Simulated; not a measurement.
# Sn2Al2Sr3, PBE: a self-consistent calculation at fixed positions

Program: an electronic-structure code (development build), plane waves with its own PAW datasets. The cell matches entry 7222228 of the Crystallography Open Database, at 0.970 times its volume per atom.

## Input

Lengths are in Å, energies in eV and positions fractional. Keys for the starting density, mixing and convergence are left out.

```yaml
crystal:
  lattice:
    - [0.0, 0.0, 4.894165]
    - [4.419993, 0.0, 0.0]
    - [2.209997, 9.797734, -2.447082]
  atoms:
    - { symbol: Sn, position: [0.3584, 0.6416, 0.7168] }
    - { symbol: Sn, position: [0.6416, 0.3584, 0.2832] }
    - { symbol: Al, position: [0.4351, 0.0649, 0.8702] }
    - { symbol: Al, position: [0.5649, 0.9351, 0.1298] }
    - { symbol: Sr, position: [0.0, 0.5, 0.0] }
    - { symbol: Sr, position: [0.1832, 0.8168, 0.3664] }
    - { symbol: Sr, position: [0.8168, 0.1832, 0.6336] }
kpoints:
  mp_grid: { grid: [4, 4, 2], shift: [0.5, 0.5, 0.5] }
magnetization:
  spin_polarized: false
scf:
  occupations: { method: fermi_dirac }
  lower_state_search: "off"
hamiltonian:
  pseudopotentials: { kind: paw }
  xc: pbe
basis:
  ecutwfc: 420
```

## Result

- Free energy: -23759.7149 eV per cell, -3394.2450 eV per atom (its zero depends on the PAW datasets)
- Energy extrapolated to zero smearing: -23759.6790 eV per cell
- Valence electrons: 64
- k-points at the start of the run: 16
- Spin: not polarised

Electrons near each atom are the smooth valence density's integral over a sphere (radii in Å: Sn 1.40, Al 1.40, Sr 1.40). The spheres may overlap, only waves up to 11 Å⁻¹ are summed, and the values aren't ionic charges.

| Atom | Electrons |
|---|---|
| Sn 1 | 12.41 |
| Sn 2 | 12.41 |
| Al 3 | 2.10 |
| Al 4 | 2.10 |
| Sr 5 | 8.01 |
| Sr 6 | 8.04 |
| Sr 7 | 8.04 |

Long-wave Fourier components of the smooth valence density, as its integral over the cell times exp(-iG·r), in electrons:

| h k l | d, Å | Re | Im |
|---|---|---|---|
| 0 0 1 | 9.798 | -4.90 | 0.00 |
| 0 0 2 | 4.899 | -15.2 | 0.00 |
| 1 0 -1 | 4.748 | -4.25 | 0.00 |
| 1 0 0 | 4.748 | -4.25 | 0.00 |
| 0 1 0 | 4.312 | -11.9 | 0.00 |
| 0 1 1 | 4.312 | -11.9 | 0.00 |
| 1 0 1 | 3.917 | 11.6 | 0.00 |
| 1 0 -2 | 3.917 | 11.6 | 0.00 |
| 0 1 2 | 3.661 | 1.45 | 0.00 |
| 0 1 -1 | 3.661 | 1.45 | 0.00 |
| 1 1 0 | 3.280 | 21.3 | 0.00 |
| 1 -1 -1 | 3.280 | 21.3 | 0.00 |
| 0 0 3 | 3.266 | 22.7 | 0.00 |
| 1 1 -1 | 3.111 | -15.6 | 0.00 |

This state isn't known to be the ground state.
